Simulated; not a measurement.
# Te2Cu3O6Br2, r2SCAN: a self-consistent calculation at fixed positions

Program: an electronic-structure code (development build), plane waves with its own PAW datasets. The cell matches entry 1535050 of the Crystallography Open Database, at 1.018 times its volume per atom.

## Input

Lengths are in Å, energies in eV and positions fractional. Keys for the starting density, mixing and convergence are left out.

```yaml
crystal:
  lattice:
    - [-8.248314, 0.0, 0.0]
    - [-1.400762, -3.157583, 4.472592]
    - [-1.400762, 3.157583, 4.472592]
  atoms:
    - { symbol: Te, position: [0.76057, 0.66206, 0.66206] }
    - { symbol: Te, position: [0.23943, 0.33794, 0.33794] }
    - { symbol: Cu, position: [0.64117, 0.08294, 0.08294] }
    - { symbol: Cu, position: [0.35883, 0.91706, 0.91706] }
    - { symbol: O, position: [0.6325, 0.3858, 0.779] }
    - { symbol: O, position: [0.3675, 0.221, 0.6142] }
    - { symbol: O, position: [0.3675, 0.6142, 0.221] }
    - { symbol: O, position: [0.6325, 0.779, 0.3858] }
    - { symbol: Cu, position: [0.5, 0.5, 0.5] }
    - { symbol: O, position: [0.3717, 0.1405, 0.1405] }
    - { symbol: O, position: [0.6283, 0.8595, 0.8595] }
    - { symbol: Br, position: [0.86042, 0.21243, 0.21243] }
    - { symbol: Br, position: [0.13958, 0.78757, 0.78757] }
kpoints:
  mp_grid: { grid: [3, 4, 4], shift: [0.5, 0.5, 0.5] }
magnetization:
  spin_polarized: false
scf:
  occupations: { method: cold, width: 0.0173 }
  lower_state_search: "off"
hamiltonian:
  pseudopotentials: { kind: paw }
  xc: r2scan
basis:
  ecutwfc: 500
```

## Result

- Free energy: -42875.2588 eV per cell, -3298.0968 eV per atom (its zero depends on the PAW datasets)
- Energy extrapolated to zero smearing: -42875.2587 eV per cell
- Valence electrons: 139
- k-points at the start of the run: 16
- Spin: not polarised

Electrons near each atom are the smooth valence density's integral over a sphere (radii in Å: Te 1.40, Cu 1.40, O 0.95, Br 1.40). The spheres may overlap, only waves up to 11 Å⁻¹ are summed, and the values aren't ionic charges.

| Atom | Electrons |
|---|---|
| Te 1 | 14.62 |
| Te 2 | 14.62 |
| Cu 3 | 18.80 |
| Cu 4 | 18.80 |
| O 5 | 5.76 |
| O 6 | 5.76 |
| O 7 | 5.76 |
| O 8 | 5.76 |
| Cu 9 | 18.90 |
| O 10 | 5.75 |
| O 11 | 5.75 |
| Br 12 | 6.07 |
| Br 13 | 6.07 |

Long-wave Fourier components of the smooth valence density, as its integral over the cell times exp(-iG·r), in electrons:

| h k l | d, Å | Re | Im |
|---|---|---|---|
| 1 0 0 | 7.871 | -54.7 | 0.00 |
| 0 0 1 | 5.159 | 2.43 | 0.00 |
| 0 1 0 | 5.159 | 2.43 | 0.00 |
| 1 0 1 | 4.702 | -10.6 | 0.00 |
| 1 1 0 | 4.702 | -10.6 | 0.00 |
| 1 1 1 | 4.511 | 13.6 | 0.00 |
| 0 1 1 | 4.473 | 22.8 | 0.00 |
| 1 0 -1 | 4.010 | 6.84 | 0.00 |
| 1 -1 0 | 4.010 | 6.84 | 0.00 |
| 2 0 0 | 3.936 | -16.4 | 0.00 |
| 2 1 1 | 3.522 | -5.49 | 0.00 |
| 1 -1 -1 | 3.469 | -81.5 | 0.00 |
| 2 0 1 | 3.427 | -9.94 | 0.00 |
| 2 1 0 | 3.427 | -9.94 | 0.00 |

This state isn't known to be the ground state.
